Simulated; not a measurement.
# Li2S2O6F2, PBE: a self-consistent calculation at fixed positions

Program: an electronic-structure code (development build), plane waves with its own PAW datasets. The cell is strained, with displaced atoms. It was generated, and needn't be a real material.

## Input

Lengths are in Å, energies in eV and positions fractional. Keys for the starting density, mixing and convergence are left out.

```yaml
crystal:
  lattice:
    - [4.418292, 3.905361, -0.117199]
    - [4.294685, -3.76683, 0.033725]
    - [0.048677, 0.098635, -4.973555]
  atoms:
    - { symbol: Li, position: [0.193476, 0.800813, 0.996904] }
    - { symbol: Li, position: [0.779608, 0.209879, 0.03197] }
    - { symbol: S, position: [0.300778, 0.294074, 0.75678] }
    - { symbol: S, position: [0.688293, 0.727484, 0.315873] }
    - { symbol: O, position: [0.520773, 0.202952, 0.774347] }
    - { symbol: O, position: [0.766272, 0.490093, 0.196693] }
    - { symbol: O, position: [0.490269, 0.819335, 0.230389] }
    - { symbol: O, position: [0.211682, 0.548186, 0.745699] }
    - { symbol: F, position: [0.216901, 0.281555, 0.4357] }
    - { symbol: F, position: [0.709212, 0.719633, 0.591216] }
    - { symbol: O, position: [0.129841, 0.11686, 0.806859] }
    - { symbol: O, position: [0.867178, 0.85691, 0.150121] }
kpoints:
  mp_grid: { grid: [3, 3, 4], shift: [0.5, 0.0, 0.5] }
magnetization:
  spin_polarized: false
scf:
  occupations: { method: fermi_dirac }
  lower_state_search: "off"
hamiltonian:
  pseudopotentials: { kind: paw }
  xc: pbe
basis:
  ecutwfc: 420
```

## Result

- Free energy: -7230.9839 eV per cell, -602.5820 eV per atom (its zero depends on the PAW datasets)
- Energy extrapolated to zero smearing: -7230.9839 eV per cell
- Valence electrons: 68
- k-points at the start of the run: 18
- Spin: not polarised

Electrons near each atom are the smooth valence density's integral over a sphere (radii in Å: Li 1.40, S 1.32, O 0.95, F 0.96). The spheres may overlap, only waves up to 11 Å⁻¹ are summed, and the values aren't ionic charges.

| Atom | Electrons |
|---|---|
| Li 1 | 3.21 |
| Li 2 | 3.31 |
| S 3 | 9.77 |
| S 4 | 11.47 |
| O 5 | 6.10 |
| O 6 | 5.96 |
| O 7 | 6.20 |
| O 8 | 5.89 |
| F 9 | 6.77 |
| F 10 | 6.99 |
| O 11 | 5.84 |
| O 12 | 5.83 |

Long-wave Fourier components of the smooth valence density, as its integral over the cell times exp(-iG·r), in electrons:

| h k l | d, Å | Re | Im |
|---|---|---|---|
| 1 0 0 | 5.846 | -3.47 | 0.44 |
| 0 1 0 | 5.666 | -2.26 | 1.65 |
| 0 0 1 | 4.970 | 0.25 | 1.52 |
| 1 1 0 | 4.354 | -16.9 | -2.18 |
| 1 0 1 | 3.868 | 19.7 | 2.28 |
| 1 -1 0 | 3.832 | 16.3 | 1.37 |
| 0 1 -1 | 3.768 | -8.32 | 0.57 |
| 1 0 -1 | 3.710 | -12.1 | 2.29 |
| 0 1 1 | 3.705 | 18.9 | -0.25 |
| 1 1 1 | 3.305 | 1.85 | 3.68 |
| 1 1 -1 | 3.246 | 24.2 | 1.25 |
| 1 -1 1 | 3.094 | -8.07 | -4.32 |
| 1 -1 -1 | 2.979 | -10.8 | -5.53 |
| 2 0 0 | 2.923 | -16.1 | -7.22 |

This state isn't known to be the ground state.
